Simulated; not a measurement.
# La2Au2In8, a composed functional: a self-consistent calculation at fixed positions

Program: an electronic-structure code (development build), plane waves with its own PAW datasets. The cell is a known structure type with other elements put in, then strained and with its atoms displaced. It was generated, and needn't be a real material.

## Input

Lengths are in Å, energies in eV and positions fractional. Keys for the starting density, mixing and convergence are left out.

```yaml
crystal:
  lattice:
    - [4.773132, 0.016048, 0.024758]
    - [2.356884, -8.771585, 0.103198]
    - [-0.040545, 0.080413, -7.684668]
  atoms:
    - { symbol: La, position: [0.386478, 0.264309, 0.742015] }
    - { symbol: La, position: [0.645098, 0.752512, 0.250777] }
    - { symbol: Au, position: [0.717388, 0.561205, 0.754154] }
    - { symbol: Au, position: [0.25136, 0.456544, 0.255038] }
    - { symbol: In, position: [0.18307, 0.640584, 0.948752] }
    - { symbol: In, position: [0.826044, 0.369851, 0.455734] }
    - { symbol: In, position: [0.827783, 0.355509, 0.051953] }
    - { symbol: In, position: [0.175569, 0.649829, 0.559746] }
    - { symbol: In, position: [0.560679, 0.871868, 0.751697] }
    - { symbol: In, position: [0.435182, 0.124585, 0.235655] }
    - { symbol: In, position: [0.986411, 0.997442, 0.994203] }
    - { symbol: In, position: [0.004216, 0.996341, 0.509321] }
kpoints:
  mp_grid: { grid: [4, 2, 3], shift: [0.5, 0.5, 0.0] }
magnetization:
  spin_polarized: false
scf:
  occupations: { method: cold, width: 0.0118 }
  lower_state_search: "off"
hamiltonian:
  pseudopotentials: { kind: paw }
  xc:
    exchange: { pbe: { weight: 1.0, kappa: 0.969, mu: 0.1972 } }
    correlation: lyp
basis:
  ecutwfc: 420
```

## Result

- Free energy: -83285.0313 eV per cell, -6940.4193 eV per atom (its zero depends on the PAW datasets)
- Energy extrapolated to zero smearing: -83285.0311 eV per cell
- Valence electrons: 164
- k-points at the start of the run: 12
- Spin: not polarised

Electrons near each atom are the smooth valence density's integral over a sphere (radii in Å: La 1.40, Au 1.40, In 1.40). The spheres may overlap, only waves up to 11 Å⁻¹ are summed, and the values aren't ionic charges.

| Atom | Electrons |
|---|---|
| La 1 | 8.15 |
| La 2 | 8.16 |
| Au 3 | 17.93 |
| Au 4 | 17.87 |
| In 5 | 11.52 |
| In 6 | 11.50 |
| In 7 | 11.48 |
| In 8 | 11.51 |
| In 9 | 11.47 |
| In 10 | 11.43 |
| In 11 | 11.43 |
| In 12 | 11.42 |

Long-wave Fourier components of the smooth valence density, as its integral over the cell times exp(-iG·r), in electrons:

| h k l | d, Å | Re | Im |
|---|---|---|---|
| 0 1 0 | 8.778 | -23.9 | 3.34 |
| 0 0 1 | 7.683 | 0.64 | 2.18 |
| 0 1 -1 | 5.842 | 22.4 | -1.01 |
| 0 1 1 | 5.723 | -20.1 | -0.40 |
| 1 0 0 | 4.614 | 7.02 | 0.63 |
| 1 1 0 | 4.598 | 2.00 | 0.99 |
| 0 2 0 | 4.389 | 22.2 | -0.16 |
| 1 1 -1 | 3.973 | -16.2 | -3.51 |
| 1 0 -1 | 3.964 | 15.5 | 3.96 |
| 1 0 1 | 3.947 | -17.5 | -1.47 |
| 1 1 1 | 3.918 | 16.0 | 5.04 |
| 0 2 -1 | 3.846 | -9.71 | -0.09 |
| 0 0 2 | 3.842 | -10.2 | -2.20 |
| 0 2 1 | 3.777 | 8.85 | -4.20 |

This state isn't known to be the ground state.
